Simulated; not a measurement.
# Au2In4, a composed functional: a self-consistent calculation at fixed positions

Program: an electronic-structure code (development build), plane waves with its own PAW datasets. The cell is a known structure type with other elements put in, then strained and with its atoms displaced. It was generated, and needn't be a real material.

## Input

Lengths are in Å, energies in eV and positions fractional. Keys for the starting density, mixing and convergence are left out.

```yaml
crystal:
  lattice:
    - [-0.035562, -0.018634, 5.476948]
    - [3.445028, -3.563917, 2.727501]
    - [3.532698, 3.616025, -2.773605]
  atoms:
    - { symbol: Au, position: [0.197344, 0.029557, 0.945609] }
    - { symbol: Au, position: [0.746642, 0.061935, 0.03577] }
    - { symbol: In, position: [0.632643, 0.479915, 0.783369] }
    - { symbol: In, position: [0.128336, 0.17147, 0.484148] }
    - { symbol: In, position: [0.372054, 0.487024, 0.283623] }
    - { symbol: In, position: [0.835081, 0.766864, 0.534295] }
kpoints:
  mp_grid: { grid: [3, 2, 2], shift: [0, 0, 0] }
magnetization:
  spin_polarized: false
scf:
  occupations: { method: fermi_dirac }
hamiltonian:
  pseudopotentials: { kind: paw }
  xc: { preset: r2scan0, exx: 0.246 }
basis:
  ecutwfc: 500
```

## Result

The hybrid ran on the mesh above. Its free energy and density were then corrected to a 4×4×4 mesh, by adding the change that an r2SCAN run showed between the two meshes.

- Free energy: -48767.5079 eV per cell, -8127.9180 eV per atom (its zero depends on the PAW datasets)
- Valence electrons: 90
- k-points at the start of the run: 8
- Spin: not polarised

Electrons near each atom are the smooth valence density's integral over a sphere (radii in Å: Au 1.40, In 1.40). The spheres may overlap, only waves up to 11 Å⁻¹ are summed, and the values aren't ionic charges.

| Atom | Electrons |
|---|---|
| Au 1 | 17.91 |
| Au 2 | 17.95 |
| In 3 | 11.52 |
| In 4 | 11.48 |
| In 5 | 11.47 |
| In 6 | 11.37 |

Long-wave Fourier components of the smooth valence density, as its integral over the cell times exp(-iG·r), in electrons:

| h k l | d, Å | Re | Im |
|---|---|---|---|
| 0 0 1 | 5.034 | 9.87 | 2.97 |
| 0 1 0 | 4.961 | 15.5 | -9.87 |
| 1 1 -1 | 4.364 | -1.34 | 0.92 |
| 1 0 0 | 4.336 | 2.96 | 2.33 |
| 1 0 -1 | 4.335 | 1.05 | 0.74 |
| 1 1 0 | 4.281 | 10.2 | -3.05 |
| 0 1 -1 | 3.580 | 22.2 | -9.73 |
| 0 1 1 | 3.488 | 16.9 | -6.64 |
| 1 1 -2 | 2.780 | -25.4 | -7.89 |
| 1 0 1 | 2.752 | -10.9 | 3.82 |
| 1 0 -2 | 2.751 | 4.44 | 4.23 |
| 1 -1 0 | 2.741 | 23.2 | -1.62 |
| 1 2 -1 | 2.741 | 20.8 | 9.62 |
| 2 1 -1 | 2.738 | 4.15 | 10.2 |

This state isn't known to be the ground state.
